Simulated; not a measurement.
# SbCl6Rb2, a composed functional: a self-consistent calculation at fixed positions

Program: an electronic-structure code (development build), plane waves with its own PAW datasets. The cell matches entry 1518096 of the Crystallography Open Database, at 1.029 times its volume per atom.

## Input

Lengths are in Å, energies in eV and positions fractional. Keys for the starting density, mixing and convergence are left out.

```yaml
crystal:
  lattice:
    - [0.0, 5.117882, 5.117882]
    - [5.117882, 0.0, 5.117882]
    - [5.117882, 5.117882, 0.0]
  atoms:
    - { symbol: Sb, position: [0.0, 0.0, 0.0] }
    - { symbol: Cl, position: [0.7603, 0.2397, 0.2397] }
    - { symbol: Cl, position: [0.2397, 0.7603, 0.2397] }
    - { symbol: Cl, position: [0.2397, 0.7603, 0.7603] }
    - { symbol: Cl, position: [0.7603, 0.2397, 0.7603] }
    - { symbol: Cl, position: [0.2397, 0.2397, 0.7603] }
    - { symbol: Cl, position: [0.7603, 0.7603, 0.2397] }
    - { symbol: Rb, position: [0.25, 0.25, 0.25] }
    - { symbol: Rb, position: [0.75, 0.75, 0.75] }
kpoints:
  mp_grid: { grid: [3, 3, 3], shift: [0.0, 0.0, 0.0] }
magnetization:
  spin_polarized: false
scf:
  occupations: { method: fermi_dirac, width: 0.0369 }
  lower_state_search: "off"
hamiltonian:
  pseudopotentials: { kind: paw }
  xc:
    exchange: { pbe: { weight: 1.0, kappa: 0.957, mu: 0.2045 } }
    correlation: pbe
basis:
  ecutwfc: 420
```

## Result

- Free energy: -19470.8010 eV per cell, -2163.4223 eV per atom (its zero depends on the PAW datasets)
- Energy extrapolated to zero smearing: -19470.7940 eV per cell
- Valence electrons: 75
- k-points at the start of the run: 4
- Spin: not polarised

Electrons near each atom are the smooth valence density's integral over a sphere (radii in Å: Sb 1.40, Cl 1.28, Rb 1.40). The spheres may overlap, only waves up to 11 Å⁻¹ are summed, and the values aren't ionic charges.

| Atom | Electrons |
|---|---|
| Sb 1 | 13.14 |
| Cl 2 | 6.23 |
| Cl 3 | 6.23 |
| Cl 4 | 6.23 |
| Cl 5 | 6.23 |
| Cl 6 | 6.23 |
| Cl 7 | 6.23 |
| Rb 8 | 7.44 |
| Rb 9 | 7.44 |

Long-wave Fourier components of the smooth valence density, as its integral over the cell times exp(-iG·r), in electrons:

| h k l | d, Å | Re | Im |
|---|---|---|---|
| 0 0 1 | 5.910 | 14.8 | 0.00 |
| 0 1 0 | 5.910 | 14.8 | 0.00 |
| 1 0 0 | 5.910 | 14.8 | 0.00 |
| 1 1 1 | 5.910 | 14.8 | 0.00 |
| 0 1 1 | 5.118 | 10.1 | 0.00 |
| 1 0 1 | 5.118 | 10.1 | 0.00 |
| 1 1 0 | 5.118 | 10.1 | 0.00 |
| 0 1 -1 | 3.619 | 11.5 | 0.00 |
| 1 0 -1 | 3.619 | 11.5 | 0.00 |
| 1 1 2 | 3.619 | 11.5 | 0.00 |
| 1 2 1 | 3.619 | 11.5 | 0.00 |
| 1 -1 0 | 3.619 | 11.5 | 0.00 |
| 2 1 1 | 3.619 | 11.5 | 0.00 |
| 0 1 2 | 3.086 | 8.46 | 0.00 |

This state isn't known to be the ground state.
